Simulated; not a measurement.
# Re2Ag2O8, PBE: a self-consistent calculation at fixed positions

Program: an electronic-structure code (development build), plane waves with its own PAW datasets. The cell is disordered. It was generated, and needn't be a real material.

## Input

Lengths are in Å, energies in eV and positions fractional. Keys for the starting density, mixing and convergence are left out.

```yaml
crystal:
  lattice:
    - [6.493052, -0.074664, 1.014894]
    - [0.339167, 5.606313, -0.754483]
    - [0.00488, -0.731217, 4.896293]
  atoms:
    - { symbol: Re, position: [0.554374, 0.890286, 0.522034] }
    - { symbol: Re, position: [0.955252, 0.992164, 0.085262] }
    - { symbol: Ag, position: [0.676304, 0.562677, 0.892372] }
    - { symbol: Ag, position: [0.231893, 0.292708, 0.492318] }
    - { symbol: O, position: [0.409925, 0.936873, 0.087493] }
    - { symbol: O, position: [0.922907, 0.693668, 0.404175] }
    - { symbol: O, position: [0.075169, 0.421609, 0.09854] }
    - { symbol: O, position: [0.330801, 0.211338, 0.939359] }
    - { symbol: O, position: [0.640688, 0.293838, 0.406315] }
    - { symbol: O, position: [0.61328, 0.163407, 0.005414] }
    - { symbol: O, position: [0.189641, 0.837911, 0.404513] }
    - { symbol: O, position: [0.274504, 0.709799, 0.810559] }
kpoints:
  mp_grid: { grid: [3, 4, 4], shift: [0.0, 0.5, 0.0] }
magnetization:
  spin_polarized: false
scf:
  occupations: { method: fermi_dirac }
  lower_state_search: "off"
hamiltonian:
  pseudopotentials: { kind: paw }
  xc: pbe
basis:
  ecutwfc: 420
```

## Result

- Free energy: -41420.2614 eV per cell, -3451.6884 eV per atom (its zero depends on the PAW datasets)
- Energy extrapolated to zero smearing: -41420.0639 eV per cell
- Valence electrons: 116
- k-points at the start of the run: 24
- Spin: not polarised

Electrons near each atom are the smooth valence density's integral over a sphere (radii in Å: Re 1.40, Ag 1.40, O 0.95). The spheres may overlap, only waves up to 11 Å⁻¹ are summed, and the values aren't ionic charges.

| Atom | Electrons |
|---|---|
| Re 1 | 12.78 |
| Re 2 | 12.72 |
| Ag 3 | 17.76 |
| Ag 4 | 17.75 |
| O 5 | 5.26 |
| O 6 | 5.25 |
| O 7 | 5.24 |
| O 8 | 5.30 |
| O 9 | 5.30 |
| O 10 | 5.30 |
| O 11 | 5.26 |
| O 12 | 5.30 |

Long-wave Fourier components of the smooth valence density, as the integral over the cell of the density times exp(-iG·r), in electrons:

| h k l | d, Å | Re | Im |
|---|---|---|---|
| 1 0 0 | 6.475 | -9.53 | -4.45 |
| 0 1 0 | 5.429 | 4.08 | -1.95 |
| 0 0 1 | 4.687 | 2.78 | -3.07 |
| 1 1 0 | 4.321 | -15.1 | -5.83 |
| 0 1 -1 | 4.188 | 3.89 | 15.4 |
| 1 0 1 | 4.145 | -1.04 | 1.85 |
| 1 -1 0 | 4.016 | 11.1 | -5.77 |
| 1 -1 1 | 3.679 | 3.50 | -4.74 |
| 1 0 -1 | 3.523 | 4.91 | 28.3 |
| 1 1 -1 | 3.374 | 7.62 | -7.34 |
| 2 0 0 | 3.237 | -10.2 | -17.1 |
| 0 1 1 | 3.133 | -6.82 | -8.87 |
| 1 1 1 | 3.010 | 25.1 | -7.92 |
| 2 0 1 | 2.904 | 11.9 | -6.08 |

This state isn't known to be the ground state.
